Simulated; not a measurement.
# Pt2O4, PBEsol: a self-consistent calculation at fixed positions

Program: an electronic-structure code (development build), plane waves with its own PAW datasets. The cell is a known structure type with other elements put in, then strained and with its atoms displaced. It was generated, and needn't be a real material.

## Input

Lengths are in Å, energies in eV and positions fractional. Keys for the starting density, mixing and convergence are left out.

```yaml
crystal:
  lattice:
    - [4.639399, 0.070682, -0.03864]
    - [0.070682, 4.64618, 0.026761]
    - [-0.027091, 0.018762, 3.189329]
  atoms:
    - { symbol: Pt, position: [0.981754, 0.014298, 0.889872] }
    - { symbol: Pt, position: [0.555234, 0.514925, 0.464125] }
    - { symbol: O, position: [0.344748, 0.300054, 0.015828] }
    - { symbol: O, position: [0.185978, 0.879762, 0.546836] }
    - { symbol: O, position: [0.706063, 0.662558, 0.920405] }
    - { symbol: O, position: [0.788082, 0.143621, 0.458961] }
kpoints:
  mp_grid: { grid: [4, 4, 6], shift: [0.0, 0.5, 0.5] }
magnetization:
  spin_polarized: false
scf:
  occupations: { method: fermi_dirac }
  lower_state_search: "off"
hamiltonian:
  pseudopotentials: { kind: paw }
  xc: pbesol
basis:
  ecutwfc: 420
```

## Result

- Free energy: -26997.7613 eV per cell, -4499.6269 eV per atom (its zero depends on the PAW datasets)
- Energy extrapolated to zero smearing: -26997.6993 eV per cell
- Valence electrons: 60
- k-points at the start of the run: 48
- Spin: not polarised

Electrons near each atom are the smooth valence density's integral over a sphere (radii in Å: Pt 1.40, O 0.95). The spheres may overlap, only waves up to 11 Å⁻¹ are summed, and the values aren't ionic charges.

| Atom | Electrons |
|---|---|
| Pt 1 | 18.61 |
| Pt 2 | 17.62 |
| O 3 | 5.54 |
| O 4 | 6.03 |
| O 5 | 5.84 |
| O 6 | 5.89 |

Long-wave Fourier components of the smooth valence density, as the integral over the cell of the density times exp(-iG·r), in electrons:

| h k l | d, Å | Re | Im |
|---|---|---|---|
| 0 1 0 | 4.644 | 2.67 | -1.02 |
| 1 0 0 | 4.637 | -0.41 | 7.31 |
| 1 1 0 | 3.333 | 24.4 | -4.29 |
| 1 -1 0 | 3.232 | 26.4 | -3.74 |
| 0 0 1 | 3.189 | -2.57 | 6.52 |
| 1 0 -1 | 2.649 | 10.4 | -10.3 |
| 0 1 1 | 2.644 | 5.24 | 5.51 |
| 0 1 -1 | 2.614 | 10.8 | -9.16 |
| 1 0 1 | 2.607 | 10.0 | 5.29 |
| 0 2 0 | 2.322 | 10.8 | -3.95 |
| 2 0 0 | 2.319 | 4.08 | -2.81 |
| 1 1 -1 | 2.308 | -12.8 | 1.22 |
| 1 1 1 | 2.300 | -10.0 | 6.56 |
| 1 -1 -1 | 2.293 | 7.48 | -2.79 |

This state isn't known to be the ground state.
